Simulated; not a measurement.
# F6MgPd, PBEsol with spin-orbit coupling: a self-consistent calculation at fixed positions

Program: an electronic-structure code (development build), plane waves with its own PAW datasets. The cell is strained, with displaced atoms. It was generated, and needn't be a real material.

## Input

Lengths are in Å, energies in eV and positions fractional. Keys for the starting density, mixing and convergence are left out.

```yaml
crystal:
  lattice:
    - [2.503148, 4.352118, -0.011327]
    - [-2.546008, 4.376864, -0.006065]
    - [0.009538, -2.918721, 4.638364]
  atoms:
    - { symbol: F, position: [0.23112, 0.615951, 0.763812] }
    - { symbol: F, position: [0.889408, 0.208164, 0.752594] }
    - { symbol: F, position: [0.63134, 0.898294, 0.749408] }
    - { symbol: F, position: [0.723949, 0.411726, 0.229158] }
    - { symbol: F, position: [0.109331, 0.732956, 0.224277] }
    - { symbol: F, position: [0.353967, 0.114894, 0.225248] }
    - { symbol: Mg, position: [0.480436, 0.491247, 0.479522] }
    - { symbol: Pd, position: [0.979898, 0.018442, 0.990646], spin: 1, spin_axis: [0.00174, -0.53259, 0.84637] }
kpoints:
  mp_grid: { grid: [4, 4, 4], shift: [0.5, 0.5, 0.5] }
magnetization:
  noncollinear: true
  spin_orbit: true
scf:
  occupations: { method: fermi_dirac }
hamiltonian:
  pseudopotentials: { kind: paw_fr }
  xc: pbesol
basis:
  ecutwfc: 420
```

## Result

- Free energy: -13622.8494 eV per cell, -1702.8562 eV per atom (its zero depends on the PAW datasets)
- Energy extrapolated to zero smearing: -13622.8492 eV per cell
- Valence electrons: 70
- k-points at the start of the run: 64
- Spin: spinor wavefunctions, with every site's spin moment under 0.01 μB

Electrons near each atom are the smooth valence density's integral over a sphere (radii in Å: F 0.96, Mg 1.40, Pd 1.40). The spheres may overlap, only waves up to 11 Å⁻¹ are summed, and the values aren't ionic charges.

| Atom | Electrons |
|---|---|
| F 1 | 6.66 |
| F 2 | 6.80 |
| F 3 | 6.73 |
| F 4 | 6.67 |
| F 5 | 6.68 |
| F 6 | 6.74 |
| Mg 7 | 9.41 |
| Pd 8 | 18.47 |

Long-wave Fourier components of the smooth valence density, as its integral over the cell times exp(-iG·r), in electrons:

| h k l | d, Å | Re | Im |
|---|---|---|---|
| 0 0 1 | 4.633 | 9.74 | -0.12 |
| 0 1 0 | 4.185 | 6.40 | -1.31 |
| 1 1 -1 | 4.168 | 9.69 | -1.72 |
| 1 0 0 | 4.149 | 7.05 | 0.32 |
| 0 1 -1 | 3.711 | 22.7 | -5.81 |
| 1 0 -1 | 3.695 | 25.5 | -1.43 |
| 1 1 0 | 3.689 | 24.0 | 3.44 |
| 0 1 1 | 2.724 | 14.1 | 3.50 |
| 1 1 -2 | 2.724 | 14.4 | -3.66 |
| 1 0 1 | 2.710 | 12.6 | 3.78 |
| 1 2 -1 | 2.532 | -0.11 | -2.50 |
| 1 -1 0 | 2.525 | 4.79 | 2.48 |
| 2 1 -1 | 2.510 | 2.54 | 1.22 |
| 0 1 -2 | 2.348 | 2.49 | -0.73 |

This state isn't known to be the ground state.
